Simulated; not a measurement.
# Na15Cl16, r2SCAN: a self-consistent calculation at fixed positions

Program: an electronic-structure code (development build), plane waves with its own PAW datasets. The cell is a crystal's, with a point defect. It was generated, and needn't be a real material.

## Input

Lengths are in Å, energies in eV and positions fractional. Keys for the starting density, mixing and convergence are left out.

```yaml
crystal:
  lattice:
    - [-5.66143098, 5.66143098, 5.66143098]
    - [5.66143098, -5.66143098, 5.66143098]
    - [5.66143098, 5.66143098, -5.66143098]
  atoms:
    - { symbol: Na, position: [0.0, 0.25, 0.75] }
    - { symbol: Na, position: [0.0, 0.5, 0.5] }
    - { symbol: Na, position: [0.0, 0.75, 0.25] }
    - { symbol: Na, position: [0.25, 0.0, 0.75] }
    - { symbol: Na, position: [0.25, 0.25, 0.5] }
    - { symbol: Na, position: [0.25, 0.5, 0.25] }
    - { symbol: Na, position: [0.25, 0.75, 0.0] }
    - { symbol: Na, position: [0.5, 0.0, 0.5] }
    - { symbol: Na, position: [0.5, 0.25, 0.25] }
    - { symbol: Na, position: [0.5, 0.5, 0.0] }
    - { symbol: Na, position: [0.5, 0.75, 0.75] }
    - { symbol: Na, position: [0.75, 0.0, 0.25] }
    - { symbol: Na, position: [0.75, 0.25, 0.0] }
    - { symbol: Na, position: [0.75, 0.5, 0.75] }
    - { symbol: Na, position: [0.75, 0.75, 0.5] }
    - { symbol: Cl, position: [0.5, 0.5, 0.5] }
    - { symbol: Cl, position: [0.5, 0.75, 0.25] }
    - { symbol: Cl, position: [0.5, 0.0, 0.0] }
    - { symbol: Cl, position: [0.5, 0.25, 0.75] }
    - { symbol: Cl, position: [0.75, 0.5, 0.25] }
    - { symbol: Cl, position: [0.753519254, 0.753519254, 0.0], spin: 0.1667 }
    - { symbol: Cl, position: [0.753519254, 0.0, 0.753519254], spin: 0.1667 }
    - { symbol: Cl, position: [0.75, 0.25, 0.5] }
    - { symbol: Cl, position: [0.0, 0.5, 0.0] }
    - { symbol: Cl, position: [0.0, 0.753519254, 0.753519254], spin: 0.1667 }
    - { symbol: Cl, position: [0.0, 0.0, 0.5] }
    - { symbol: Cl, position: [0.0, 0.246480746, 0.246480746], spin: 0.1667 }
    - { symbol: Cl, position: [0.25, 0.5, 0.75] }
    - { symbol: Cl, position: [0.25, 0.75, 0.5] }
    - { symbol: Cl, position: [0.246480746, 0.0, 0.246480746], spin: 0.1667 }
    - { symbol: Cl, position: [0.246480746, 0.246480746, 0.0], spin: 0.1667 }
kpoints:
  mp_grid: { grid: [3, 3, 3], shift: [0.5, 0.5, 0.5] }
magnetization:
  spin_polarized: true
scf:
  occupations: { method: gaussian, width: 0.0993 }
hamiltonian:
  pseudopotentials: { kind: paw }
  xc: r2scan
basis:
  ecutwfc: 500
```

## Result

- Free energy: -39726.9211 eV per cell, -1281.5136 eV per atom (its zero depends on the PAW datasets)
- Energy extrapolated to zero smearing: -39726.8776 eV per cell
- Valence electrons: 247
- k-points at the start of the run: 4
- Spin: collinear

Electrons near each atom are the smooth valence density's integral over a sphere (radii in Å: Na 1.40, Cl 1.28). The spheres may overlap, only waves up to 11 Å⁻¹ are summed, and the values aren't ionic charges. The spin moments are the program's own, from other spheres that don't overlap.

| Atom | Electrons | Spin moment, μB |
|---|---|---|
| Na 1 | 8.24 | 0.00 |
| Na 2 | 8.23 | 0.00 |
| Na 3 | 8.24 | 0.00 |
| Na 4 | 8.24 | 0.00 |
| Na 5 | 8.24 | 0.00 |
| Na 6 | 8.24 | 0.00 |
| Na 7 | 8.24 | 0.00 |
| Na 8 | 8.23 | 0.00 |
| Na 9 | 8.24 | 0.00 |
| Na 10 | 8.23 | 0.00 |
| Na 11 | 8.24 | 0.00 |
| Na 12 | 8.24 | 0.00 |
| Na 13 | 8.24 | 0.00 |
| Na 14 | 8.24 | 0.00 |
| Na 15 | 8.24 | 0.00 |
| Cl 16 | 6.25 | 0.01 |
| Cl 17 | 6.25 | 0.02 |
| Cl 18 | 6.25 | 0.01 |
| Cl 19 | 6.25 | 0.02 |
| Cl 20 | 6.25 | 0.02 |
| Cl 21 | 6.19 | 0.12 |
| Cl 22 | 6.19 | 0.12 |
| Cl 23 | 6.25 | 0.02 |
| Cl 24 | 6.25 | 0.01 |
| Cl 25 | 6.19 | 0.12 |
| Cl 26 | 6.25 | 0.01 |
| Cl 27 | 6.19 | 0.12 |
| Cl 28 | 6.25 | 0.02 |
| Cl 29 | 6.25 | 0.02 |
| Cl 30 | 6.19 | 0.12 |
| Cl 31 | 6.19 | 0.12 |

Long-wave Fourier components of the smooth valence density, as its integral over the cell times exp(-iG·r), in electrons:

| h k l | d, Å | Re | Im |
|---|---|---|---|
| 0 0 1 | 8.007 | -7.75 | 0.00 |
| 0 1 0 | 8.007 | -7.75 | 0.00 |
| 0 1 -1 | 8.007 | -7.75 | 0.00 |
| 1 0 0 | 8.007 | -7.75 | 0.00 |
| 1 0 -1 | 8.007 | -7.75 | 0.00 |
| 1 -1 0 | 8.007 | -7.75 | 0.00 |
| 1 1 -1 | 5.661 | -7.93 | 0.00 |
| 1 -1 1 | 5.661 | -7.93 | 0.00 |
| 1 -1 -1 | 5.661 | -7.93 | 0.00 |
| 0 1 1 | 4.622 | -7.09 | 0.00 |
| 0 1 -2 | 4.622 | -7.09 | 0.00 |
| 0 2 -1 | 4.622 | -7.09 | 0.00 |
| 1 0 1 | 4.622 | -7.09 | 0.00 |
| 1 0 -2 | 4.622 | -7.09 | 0.00 |

This state isn't known to be the ground state.
